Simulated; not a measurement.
# Au2S2, HSE06: a self-consistent calculation at fixed positions

Program: an electronic-structure code (development build), plane waves with its own PAW datasets. The cell is a known structure type with other elements put in, then strained and with its atoms displaced. It was generated, and needn't be a real material.

## Input

Lengths are in Å, energies in eV and positions fractional. Keys for the starting density, mixing and convergence are left out.

```yaml
crystal:
  lattice:
    - [1.758805, 3.046206, -0.00629]
    - [-1.825309, 3.084602, 0.066188]
    - [-0.112766, 0.053806, 5.655856]
  atoms:
    - { symbol: Au, position: [0.961106, 0.012252, 0.017744] }
    - { symbol: Au, position: [0.000789, 0.995077, 0.531324] }
    - { symbol: S, position: [0.337589, 0.356501, 0.273338] }
    - { symbol: S, position: [0.712395, 0.638164, 0.733221] }
kpoints:
  mp_grid: { grid: [4, 4, 2], shift: [0, 0, 0] }
magnetization:
  spin_polarized: false
scf:
  occupations: { method: gaussian, width: 0.0224 }
hamiltonian:
  pseudopotentials: { kind: paw }
  xc: hse06
basis:
  ecutwfc: 420
```

## Result

The hybrid ran on the mesh above. Its free energy and density were then corrected to a 6×6×3 mesh, by adding the change that a PBE run showed between the two meshes.

- Free energy: -28106.4380 eV per cell, -7026.6095 eV per atom (its zero depends on the PAW datasets)
- Valence electrons: 50
- k-points at the start of the run: 20
- Spin: not polarised

Electrons near each atom are the smooth valence density's integral over a sphere (radii in Å: Au 1.40, S 1.32). The spheres may overlap, only waves up to 11 Å⁻¹ are summed, and the values aren't ionic charges.

| Atom | Electrons |
|---|---|
| Au 1 | 18.06 |
| Au 2 | 18.31 |
| S 3 | 5.55 |
| S 4 | 5.73 |

Long-wave Fourier components of the smooth valence density, as its integral over the cell times exp(-iG·r), in electrons:

| h k l | d, Å | Re | Im |
|---|---|---|---|
| 0 0 1 | 5.652 | -0.93 | 1.39 |
| 0 1 0 | 3.121 | 20.6 | -0.61 |
| 1 1 0 | 3.064 | 21.2 | 2.64 |
| 1 0 0 | 3.064 | 21.4 | 3.16 |
| 0 0 2 | 2.826 | 16.6 | -6.53 |
| 0 1 1 | 2.785 | -3.12 | -0.22 |
| 1 0 -1 | 2.722 | 3.67 | 1.13 |
| 1 1 1 | 2.715 | 4.12 | 1.76 |
| 0 1 -1 | 2.682 | 3.87 | -1.87 |
| 1 1 -1 | 2.673 | -3.48 | 0.97 |
| 1 0 1 | 2.666 | -3.37 | 4.13 |
| 0 1 2 | 2.142 | 16.7 | -5.22 |
| 1 0 -2 | 2.103 | 14.2 | 6.41 |
| 1 1 2 | 2.097 | 15.2 | -3.22 |

This state isn't known to be the ground state.
